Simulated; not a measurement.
# CeO3V, a composed functional: a self-consistent calculation at fixed positions

Program: an electronic-structure code (development build), plane waves with its own PAW datasets. The cell is strained, with displaced atoms. It was generated, and needn't be a real material.

## Input

Lengths are in Å, energies in eV and positions fractional. Keys for the starting density, mixing and convergence are left out.

```yaml
crystal:
  lattice:
    - [3.797482, -0.001171, 0.011801]
    - [-0.001171, 3.797054, 0.002132]
    - [0.011801, 0.002132, 3.778809]
  atoms:
    - { symbol: Ce, position: [0.045104, 0.017381, 0.999467] }
    - { symbol: O, position: [0.503276, 0.514565, 0.044243] }
    - { symbol: O, position: [0.027585, 0.515196, 0.466536] }
    - { symbol: O, position: [0.502592, 0.010655, 0.524897] }
    - { symbol: V, position: [0.470229, 0.469143, 0.545849] }
kpoints:
  mp_grid: { grid: [3, 3, 3], shift: [0, 0, 0] }
magnetization:
  spin_polarized: false
scf:
  occupations: { method: fermi_dirac }
hamiltonian:
  pseudopotentials: { kind: paw }
  xc: { preset: r2scan0, exx: 0.144 }
basis:
  ecutwfc: 500
```

## Result

The hybrid ran on the mesh above. Its free energy and density were then corrected to a 5×5×5 mesh, by adding the change that an r2SCAN run showed between the two meshes.

- Free energy: -11215.4241 eV per cell, -2243.0848 eV per atom (its zero depends on the PAW datasets)
- Valence electrons: 43
- k-points at the start of the run: 14
- Spin: not polarised

Electrons near each atom are the smooth valence density's integral over a sphere (radii in Å: Ce 1.40, O 0.95, V 1.40). The spheres may overlap, only waves up to 11 Å⁻¹ are summed, and the values aren't ionic charges.

| Atom | Electrons |
|---|---|
| Ce 1 | 9.30 |
| O 2 | 5.85 |
| O 3 | 5.88 |
| O 4 | 5.88 |
| V 5 | 14.31 |

Long-wave Fourier components of the smooth valence density, as the integral over the cell of the density times exp(-iG·r), in electrons:

| h k l | d, Å | Re | Im |
|---|---|---|---|
| 1 0 0 | 3.797 | -8.49 | -4.31 |
| 0 1 0 | 3.797 | -8.16 | -1.96 |
| 0 0 1 | 3.779 | -7.90 | 1.12 |
| 1 0 1 | 2.687 | 7.19 | -1.45 |
| 1 -1 0 | 2.686 | 7.19 | -0.29 |
| 1 1 0 | 2.684 | 6.37 | 2.40 |
| 0 1 1 | 2.680 | 7.49 | 1.83 |
| 0 1 -1 | 2.677 | 6.04 | 0.67 |
| 1 0 -1 | 2.670 | 6.41 | 3.49 |
| 1 1 1 | 2.194 | 5.78 | -3.83 |
| 1 -1 1 | 2.193 | 6.39 | 0.89 |
| 1 -1 -1 | 2.186 | 6.04 | -1.27 |
| 1 1 -1 | 2.183 | 7.02 | -5.53 |
| 2 0 0 | 1.899 | 14.2 | 0.16 |

This state isn't known to be the ground state. Spin polarisation was switched off, and a magnetic state may lie much lower.
